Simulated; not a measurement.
# Sn2, PBEsol: a self-consistent calculation at fixed positions

Program: an electronic-structure code (development build), plane waves with its own PAW datasets. The system is an isolated atom, molecule or cluster in a periodic box.

## Input

Lengths are in Å, energies in eV and positions fractional. Keys for the starting density, mixing and convergence are left out.

```yaml
crystal:
  lattice:
    - [11.602223, 0.0, 0.0]
    - [0.0, 11.214691, 0.0]
    - [0.0, 0.0, 10.679272]
  atoms:
    - { symbol: Sn, position: [0.589768, 0.822285, 0.22194] }
    - { symbol: Sn, position: [0.361551, 0.842034, 0.116194] }
kpoints:
  mp_grid: { grid: [1, 1, 1], shift: [0.0, 0.0, 0.0] }
magnetization:
  spin_polarized: false
scf:
  occupations: { method: fermi_dirac }
  lower_state_search: "off"
hamiltonian:
  pseudopotentials: { kind: paw }
  xc: pbesol
basis:
  ecutwfc: 420
```

## Result

- Free energy: -11895.0644 eV per cell, -5947.5322 eV per atom (its zero depends on the PAW datasets)
- Energy extrapolated to zero smearing: -11894.8962 eV per cell
- Valence electrons: 28
- k-points at the start of the run: 1
- Spin: not polarised

Electrons near each atom are the smooth valence density's integral over a sphere (radii in Å: Sn 1.40). The spheres may overlap, only waves up to 11 Å⁻¹ are summed, and the values aren't ionic charges.

| Atom | Electrons |
|---|---|
| Sn 1 | 12.05 |
| Sn 2 | 12.05 |

Long-wave Fourier components of the smooth valence density, as its integral over the cell times exp(-iG·r), in electrons:

| h k l | d, Å | Re | Im |
|---|---|---|---|
| 1 0 0 | 11.602 | -19.9 | -3.06 |
| 0 1 0 | 11.215 | 13.1 | 23.1 |
| 0 0 1 | 10.679 | 12.2 | -21.9 |
| 1 1 0 | 8.063 | -7.17 | -18.9 |
| 1 -1 0 | 8.063 | -11.2 | 14.2 |
| 1 0 1 | 7.857 | -7.73 | 9.94 |
| 1 0 -1 | 7.857 | -8.18 | -22.0 |
| 0 1 1 | 7.734 | 24.4 | -0.19 |
| 0 1 -1 | 7.734 | -12.1 | 19.9 |
| 1 1 1 | 6.435 | -13.2 | -1.93 |
| 1 1 -1 | 6.435 | 14.8 | -17.6 |
| 1 -1 1 | 6.435 | 4.10 | 9.89 |
| 1 -1 -1 | 6.435 | -21.6 | -3.50 |
| 2 0 0 | 5.801 | 3.08 | 0.97 |

This state isn't known to be the ground state.
